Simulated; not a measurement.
# VK3O8C, r2SCAN +U: a self-consistent calculation at fixed positions

Program: an electronic-structure code (development build), plane waves with its own PAW datasets. The cell is strained, with displaced atoms. It was generated, and needn't be a real material.

## Input

Lengths are in Å, energies in eV and positions fractional. Keys for the starting density, mixing and convergence are left out.

```yaml
crystal:
  lattice:
    - [4.53393327, 4.72452423, -0.07667767]
    - [4.51315846, -4.70441308, 0.00357203]
    - [3.0956181, 0.0473938, -4.80873052]
  atoms:
    - { symbol: V, position: [0.40439951, 0.40892829, 0.79812813] }
    - { symbol: K, position: [0.00175091, 0.00153883, 0.73276459] }
    - { symbol: K, position: [0.76084416, 0.33234648, 0.15873575] }
    - { symbol: K, position: [0.33296422, 0.76681831, 0.16949672] }
    - { symbol: O, position: [0.30342377, 0.31564951, 0.1374588] }
    - { symbol: O, position: [0.66395113, 0.65556099, 0.73422896] }
    - { symbol: O, position: [0.65352889, 0.66091865, 0.34194011] }
    - { symbol: O, position: [0.91891364, 0.93249951, 0.30109269] }
    - { symbol: O, position: [0.44640124, 0.16859901, 0.69681966] }
    - { symbol: O, position: [0.16611422, 0.43424426, 0.71450179] }
    - { symbol: O, position: [0.65641296, 0.2366955, 0.74172378] }
    - { symbol: O, position: [0.22948608, 0.64820161, 0.73814804] }
    - { symbol: C, position: [0.75563813, 0.75822378, 0.44769876] }
kpoints:
  mp_grid: { grid: [3, 3, 4], shift: [0.5, 0.0, 0.0] }
magnetization:
  spin_polarized: false
scf:
  occupations: { method: fermi_dirac, width: 0.0975 }
  lower_state_search: "off"
hamiltonian:
  pseudopotentials: { kind: paw }
  xc: r2scan
  hubbard:
    projectors: all-electron-ortho-atomic
    sites: [{ species: V, l: d, u: 5.89, j: 0.44 }]
basis:
  ecutwfc: 500
```

## Result

- Free energy: -12341.0785 eV per cell, -949.3137 eV per atom (its zero depends on the PAW datasets)
- Energy extrapolated to zero smearing: -12341.0785 eV per cell
- Valence electrons: 92
- k-points at the start of the run: 19
- Spin: not polarised

Electrons near each atom are the smooth valence density's integral over a sphere (radii in Å: V 1.40, K 1.40, O 0.95, C 1.06). The spheres may overlap, only waves up to 11 Å⁻¹ are summed, and the values aren't ionic charges.

| Atom | Electrons |
|---|---|
| V 1 | 14.10 |
| K 2 | 7.81 |
| K 3 | 7.84 |
| K 4 | 7.83 |
| O 5 | 5.73 |
| O 6 | 5.86 |
| O 7 | 5.91 |
| O 8 | 5.95 |
| O 9 | 5.63 |
| O 10 | 5.71 |
| O 11 | 5.57 |
| O 12 | 5.64 |
| C 13 | 5.52 |

Eigenvalues of the Hubbard occupation matrices (for one spin):

- V 1 3d: 0.25 0.26 0.31 0.36 0.37

Long-wave Fourier components of the smooth valence density, as the integral over the cell of the density times exp(-iG·r), in electrons:

| h k l | d, Å | Re | Im |
|---|---|---|---|
| 0 1 0 | 5.918 | -13.1 | -3.52 |
| 1 0 0 | 5.886 | -12.7 | -2.77 |
| 1 0 1 | 4.906 | 7.58 | -15.6 |
| 0 1 1 | 4.837 | 6.92 | -17.3 |
| 0 0 1 | 4.783 | 1.36 | 16.4 |
| 1 -1 0 | 4.714 | 18.4 | 1.05 |
| 1 1 1 | 4.344 | -12.5 | 1.89 |
| 1 1 0 | 3.784 | 12.0 | 12.8 |
| 1 -1 1 | 3.386 | -5.23 | 5.05 |
| 1 -1 -1 | 3.329 | -6.42 | -4.45 |
| 2 0 1 | 3.209 | 6.09 | 18.8 |
| 0 2 1 | 3.180 | 6.99 | 20.3 |
| 0 1 -1 | 3.134 | -14.6 | -0.28 |
| 1 0 -1 | 3.107 | -12.9 | -1.26 |

This state isn't known to be the ground state.
